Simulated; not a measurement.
# Pd4Ge8, PBE: a self-consistent calculation at fixed positions

Program: an electronic-structure code (development build), plane waves with its own PAW datasets. The cell is a known structure type with other elements put in, at an estimated volume. It was generated, and needn't be a real material.

## Input

Lengths are in Å, energies in eV and positions fractional. Keys for the starting density, mixing and convergence are left out.

```yaml
crystal:
  lattice:
    - [5.769188, 0.0, 0.0]
    - [0.0, 5.769188, 0.0]
    - [0.0, 0.0, 5.769188]
  atoms:
    - { symbol: Pd, position: [0.0, 0.0, 0.0] }
    - { symbol: Pd, position: [0.5, 0.0, 0.5] }
    - { symbol: Pd, position: [0.5, 0.5, 0.0] }
    - { symbol: Pd, position: [0.0, 0.5, 0.5] }
    - { symbol: Ge, position: [0.371, 0.371, 0.371] }
    - { symbol: Ge, position: [0.129, 0.629, 0.871] }
    - { symbol: Ge, position: [0.871, 0.129, 0.629] }
    - { symbol: Ge, position: [0.629, 0.871, 0.129] }
    - { symbol: Ge, position: [0.629, 0.629, 0.629] }
    - { symbol: Ge, position: [0.871, 0.371, 0.129] }
    - { symbol: Ge, position: [0.129, 0.871, 0.371] }
    - { symbol: Ge, position: [0.371, 0.129, 0.871] }
kpoints:
  mp_grid: { grid: [3, 3, 3], shift: [0.0, 0.0, 0.0] }
magnetization:
  spin_polarized: false
scf:
  occupations: { method: fermi_dirac }
  lower_state_search: "off"
hamiltonian:
  pseudopotentials: { kind: paw }
  xc: pbe
basis:
  ecutwfc: 420
```

## Result

- Free energy: -62250.4285 eV per cell, -5187.5357 eV per atom (its zero depends on the PAW datasets)
- Energy extrapolated to zero smearing: -62250.3706 eV per cell
- Valence electrons: 184
- k-points at the start of the run: 4
- Spin: not polarised

Electrons near each atom are the smooth valence density's integral over a sphere (radii in Å: Pd 1.40, Ge 1.40). The spheres may overlap, only waves up to 11 Å⁻¹ are summed, and the values aren't ionic charges.

| Atom | Electrons |
|---|---|
| Pd 1 | 17.88 |
| Pd 2 | 17.88 |
| Pd 3 | 17.88 |
| Pd 4 | 17.88 |
| Ge 5 | 13.32 |
| Ge 6 | 13.32 |
| Ge 7 | 13.32 |
| Ge 8 | 13.32 |
| Ge 9 | 13.32 |
| Ge 10 | 13.32 |
| Ge 11 | 13.32 |
| Ge 12 | 13.32 |

Long-wave Fourier components of the smooth valence density, as its integral over the cell times exp(-iG·r), in electrons:

| h k l | d, Å | Re | Im |
|---|---|---|---|
| 1 1 1 | 3.331 | 23.5 | 0.00 |
| 1 1 -1 | 3.331 | 23.5 | 0.00 |
| 1 -1 1 | 3.331 | 23.5 | 0.00 |
| 1 -1 -1 | 3.331 | 23.5 | 0.00 |
| 0 0 2 | 2.885 | 41.4 | 0.00 |
| 0 2 0 | 2.885 | 41.4 | 0.00 |
| 2 0 0 | 2.885 | 41.4 | 0.00 |
| 0 2 1 | 2.580 | 50.9 | 0.00 |
| 0 2 -1 | 2.580 | -50.9 | 0.00 |
| 1 0 2 | 2.580 | 50.9 | 0.00 |
| 1 0 -2 | 2.580 | -50.9 | 0.00 |
| 2 1 0 | 2.580 | 50.9 | 0.00 |
| 2 -1 0 | 2.580 | -50.9 | 0.00 |
| 1 1 2 | 2.355 | -32.9 | 0.00 |

This state isn't known to be the ground state.
